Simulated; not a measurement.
# TaB2, a composed functional: a self-consistent calculation at fixed positions

Program: an electronic-structure code (development build), plane waves with its own PAW datasets. The cell is strained, with displaced atoms. It was generated, and needn't be a real material.

## Input

Lengths are in Å, energies in eV and positions fractional. Keys for the starting density, mixing and convergence are left out.

```yaml
crystal:
  lattice:
    - [3.054198, 0.06008, -0.004346]
    - [-1.475069, 2.615832, -0.000449]
    - [-0.00461, -0.003211, 3.266478]
  atoms:
    - { symbol: Ta, position: [0.003343, 0.016774, 0.974883] }
    - { symbol: B, position: [0.37318, 0.680324, 0.494432] }
    - { symbol: B, position: [0.696263, 0.296021, 0.517824] }
kpoints:
  mp_grid: { grid: [4, 4, 3], shift: [0, 0, 0] }
magnetization:
  spin_polarized: false
scf:
  occupations: { method: cold, width: 0.1826 }
hamiltonian:
  pseudopotentials: { kind: paw }
  xc: { exchange: pbe, correlation: pbe, exx: { coeff: 0.399 } }
basis:
  ecutwfc: 420
```

## Result

The hybrid ran on the mesh above. Its free energy and density were then corrected to a 7×7×6 mesh, by adding the change that a PBE run showed between the two meshes.

- Free energy: -10243.3370 eV per cell, -3414.4457 eV per atom (its zero depends on the PAW datasets)
- Valence electrons: 19
- k-points at the start of the run: 26
- Spin: not polarised

Electrons near each atom are the smooth valence density's integral over a sphere (radii in Å: Ta 1.40, B 1.15). The spheres may overlap, only waves up to 11 Å⁻¹ are summed, and the values aren't ionic charges.

| Atom | Electrons |
|---|---|
| Ta 1 | 11.76 |
| B 2 | 3.60 |
| B 3 | 3.67 |

Long-wave Fourier components of the smooth valence density, as the integral over the cell of the density times exp(-iG·r), in electrons:

| h k l | d, Å | Re | Im |
|---|---|---|---|
| 0 0 1 | 3.267 | 3.98 | 1.30 |
| 1 0 0 | 2.690 | 4.43 | 0.20 |
| 0 1 0 | 2.644 | 4.71 | -0.66 |
| 1 -1 0 | 2.600 | 4.04 | 0.90 |
| 1 0 -1 | 2.080 | 4.39 | -0.81 |
| 1 0 1 | 2.073 | 4.18 | 0.34 |
| 0 1 -1 | 2.057 | 3.74 | -0.88 |
| 0 1 1 | 2.053 | 4.05 | 0.21 |
| 1 -1 -1 | 2.036 | 4.14 | -0.43 |
| 1 -1 1 | 2.033 | 4.14 | 0.56 |
| 0 0 2 | 1.633 | 2.24 | 0.55 |
| 1 1 0 | 1.553 | 1.87 | -0.25 |
| 2 -1 0 | 1.526 | 1.73 | -0.03 |
| 1 -2 0 | 1.501 | 1.53 | 0.22 |

This state isn't known to be the ground state.
